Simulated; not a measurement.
# As4Si2Zn2, a composed functional: a self-consistent calculation at fixed positions

Program: an electronic-structure code (development build), plane waves with its own PAW datasets. The cell is a known structure type with other elements put in, at an estimated volume. It was generated, and needn't be a real material.

## Input

Lengths are in Å, energies in eV and positions fractional. Keys for the starting density, mixing and convergence are left out.

```yaml
crystal:
  lattice:
    - [0.0, 5.557557, 0.0]
    - [5.557557, 0.0, 0.0]
    - [2.778779, 2.778779, -5.464441]
  atoms:
    - { symbol: As, position: [0.375, 0.389, 0.75] }
    - { symbol: As, position: [0.611, 0.125, 0.25] }
    - { symbol: As, position: [0.875, 0.861, 0.75] }
    - { symbol: As, position: [0.139, 0.625, 0.25] }
    - { symbol: Si, position: [0.5, 0.5, 0.0] }
    - { symbol: Si, position: [0.25, 0.75, 0.5] }
    - { symbol: Zn, position: [0.0, 0.0, 0.0] }
    - { symbol: Zn, position: [0.75, 0.25, 0.5] }
kpoints:
  mp_grid: { grid: [2, 2, 2], shift: [0, 0, 0] }
magnetization:
  spin_polarized: false
scf:
  occupations: { method: gaussian, width: 0.1377 }
hamiltonian:
  pseudopotentials: { kind: paw }
  xc:
    exchange: pbe
    correlation: pbe
    exx: { coeff: 0.383, omega: 0.246 }
basis:
  ecutwfc: 420
```

## Result

The hybrid ran on the mesh above. Its free energy and density were then corrected to a 4×4×4 mesh, by adding the change that a PBE run showed between the two meshes.

- Free energy: -27345.0584 eV per cell, -3418.1323 eV per atom (its zero depends on the PAW datasets)
- Valence electrons: 92
- k-points at the start of the run: 4
- Spin: not polarised

Electrons near each atom are the smooth valence density's integral over a sphere (radii in Å: As 1.40, Si 1.40, Zn 1.40). The spheres may overlap, only waves up to 11 Å⁻¹ are summed, and the values aren't ionic charges.

| Atom | Electrons |
|---|---|
| As 1 | 14.34 |
| As 2 | 14.34 |
| As 3 | 14.34 |
| As 4 | 14.34 |
| Si 5 | 3.53 |
| Si 6 | 3.53 |
| Zn 7 | 11.43 |
| Zn 8 | 11.43 |

Long-wave Fourier components of the smooth valence density, as its integral over the cell times exp(-iG·r), in electrons:

| h k l | d, Å | Re | Im |
|---|---|---|---|
| 0 1 0 | 4.954 | 6.33 | -6.33 |
| 0 1 1 | 4.954 | 6.33 | 6.33 |
| 1 0 0 | 4.954 | 6.33 | 6.33 |
| 1 0 1 | 4.954 | 6.33 | -6.33 |
| 1 1 2 | 3.190 | 19.9 | -41.9 |
| 1 -1 1 | 3.190 | 19.9 | 41.9 |
| 1 -1 -1 | 3.190 | 19.9 | -41.9 |
| 1 1 0 | 3.190 | 19.9 | 41.9 |
| 0 1 2 | 3.047 | 8.80 | -8.80 |
| 1 0 2 | 3.047 | 8.80 | 8.80 |
| 0 1 -1 | 3.047 | 8.80 | 8.80 |
| 1 0 -1 | 3.047 | 8.80 | -8.80 |
| 0 2 1 | 2.779 | -20.1 | 0.00 |
| 2 0 1 | 2.779 | -20.1 | 0.00 |

This state isn't known to be the ground state.
